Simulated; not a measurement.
# OLiS4Zn, PBE: a self-consistent calculation at fixed positions

Program: an electronic-structure code (development build), plane waves with its own PAW datasets. The cell is a known structure type with other elements put in, at an estimated volume. It was generated, and needn't be a real material.

## Input

Lengths are in Å, energies in eV and positions fractional. Keys for the starting density, mixing and convergence are left out.

```yaml
crystal:
  lattice:
    - [0.0, 5.668413, 0.0]
    - [5.668413, 0.0, 0.0]
    - [2.834207, 2.834207, -4.402949]
  atoms:
    - { symbol: O, position: [0.75, 0.25, 0.5] }
    - { symbol: Li, position: [0.5, 0.5, 0.0] }
    - { symbol: S, position: [0.412, 0.9223, 0.7304] }
    - { symbol: S, position: [0.0777, 0.1424, 0.2696] }
    - { symbol: S, position: [0.8576, 0.3473, 0.7304] }
    - { symbol: S, position: [0.6527, 0.588, 0.2696] }
    - { symbol: Zn, position: [0.0, 0.0, 0.0] }
kpoints:
  mp_grid: { grid: [4, 4, 4], shift: [0.0, 0.0, 0.0] }
magnetization:
  spin_polarized: false
scf:
  occupations: { method: gaussian, width: 0.0218 }
  lower_state_search: "off"
hamiltonian:
  pseudopotentials: { kind: paw }
  xc: pbe
basis:
  ecutwfc: 420
```

## Result

- Free energy: -7696.2717 eV per cell, -1099.4674 eV per atom (its zero depends on the PAW datasets)
- Energy extrapolated to zero smearing: -7696.2708 eV per cell
- Valence electrons: 45
- k-points at the start of the run: 14
- Spin: not polarised

Electrons near each atom are the smooth valence density's integral over a sphere (radii in Å: O 0.95, Li 1.40, S 1.32, Zn 1.40). The spheres may overlap, only waves up to 11 Å⁻¹ are summed, and the values aren't ionic charges.

| Atom | Electrons |
|---|---|
| O 1 | 5.44 |
| Li 2 | 2.99 |
| S 3 | 5.16 |
| S 4 | 5.16 |
| S 5 | 5.16 |
| S 6 | 5.16 |
| Zn 7 | 11.53 |

Long-wave Fourier components of the smooth valence density, as its integral over the cell times exp(-iG·r), in electrons:

| h k l | d, Å | Re | Im |
|---|---|---|---|
| 0 1 0 | 4.766 | 8.15 | -7.63 |
| 1 0 0 | 4.766 | 8.15 | 7.63 |
| 0 1 1 | 4.766 | 8.15 | 7.63 |
| 1 0 1 | 4.766 | 8.15 | -7.63 |
| 0 0 1 | 4.403 | 5.11 | 0.00 |
| 1 1 1 | 4.008 | 6.40 | 0.00 |
| 1 -1 0 | 4.008 | 6.40 | 0.00 |
| 1 1 0 | 2.964 | 14.3 | -9.49 |
| 1 1 2 | 2.964 | 14.3 | 9.49 |
| 1 -1 1 | 2.964 | 14.3 | -9.49 |
| 1 -1 -1 | 2.964 | 14.3 | 9.49 |
| 0 2 1 | 2.834 | 5.49 | 0.00 |
| 2 0 1 | 2.834 | 5.49 | 0.00 |
| 0 1 -1 | 2.607 | 5.77 | 2.67 |

This state isn't known to be the ground state.
